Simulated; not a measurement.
# Ba4Hg2, PBE: a self-consistent calculation at fixed positions

Program: an electronic-structure code (development build), plane waves with its own PAW datasets. The cell is disordered. It was generated, and needn't be a real material.

## Input

Lengths are in Å, energies in eV and positions fractional. Keys for the starting density, mixing and convergence are left out.

```yaml
crystal:
  lattice:
    - [7.736548, -0.095439, 0.317559]
    - [0.420792, 5.475084, -0.422846]
    - [1.409075, -0.153584, 7.151732]
  atoms:
    - { symbol: Ba, position: [0.490071, 0.868657, 0.444732] }
    - { symbol: Ba, position: [0.850149, 0.828996, 0.757998] }
    - { symbol: Ba, position: [0.836381, 0.318091, 0.194768] }
    - { symbol: Ba, position: [0.342011, 0.341696, 0.13619] }
    - { symbol: Hg, position: [0.24727, 0.820148, 0.895782] }
    - { symbol: Hg, position: [0.575509, 0.383749, 0.683907] }
kpoints:
  mp_grid: { grid: [3, 4, 3], shift: [0.0, 0.0, 0.0] }
magnetization:
  spin_polarized: false
scf:
  occupations: { method: fermi_dirac }
  lower_state_search: "off"
hamiltonian:
  pseudopotentials: { kind: paw }
  xc: pbe
basis:
  ecutwfc: 420
```

## Result

- Free energy: -51425.7276 eV per cell, -8570.9546 eV per atom (its zero depends on the PAW datasets)
- Energy extrapolated to zero smearing: -51425.5893 eV per cell
- Valence electrons: 80
- k-points at the start of the run: 19
- Spin: not polarised

Electrons near each atom are the smooth valence density's integral over a sphere (radii in Å: Ba 1.40, Hg 1.40). The spheres may overlap, only waves up to 11 Å⁻¹ are summed, and the values aren't ionic charges.

| Atom | Electrons |
|---|---|
| Ba 1 | 7.38 |
| Ba 2 | 7.33 |
| Ba 3 | 7.35 |
| Ba 4 | 7.38 |
| Hg 5 | 18.54 |
| Hg 6 | 18.57 |

Long-wave Fourier components of the smooth valence density, as its integral over the cell times exp(-iG·r), in electrons:

| h k l | d, Å | Re | Im |
|---|---|---|---|
| 1 0 0 | 7.504 | -19.8 | -3.83 |
| 0 0 1 | 7.055 | 7.99 | 19.7 |
| 1 0 1 | 5.893 | 10.9 | -26.4 |
| 0 1 0 | 5.471 | -4.15 | 3.16 |
| 1 0 -1 | 4.617 | 11.4 | -8.86 |
| 1 1 0 | 4.605 | 25.1 | -1.23 |
| 0 1 -1 | 4.545 | 15.2 | 7.87 |
| 1 -1 0 | 4.256 | -6.85 | -17.9 |
| 0 1 1 | 4.130 | -6.16 | 6.30 |
| 1 -1 1 | 4.045 | 11.9 | 1.20 |
| 1 1 1 | 3.975 | 1.54 | 18.6 |
| 2 0 0 | 3.752 | -6.87 | 1.02 |
| 1 1 -1 | 3.748 | 12.8 | -20.0 |
| 2 0 1 | 3.701 | -7.33 | 7.36 |

This state isn't known to be the ground state.
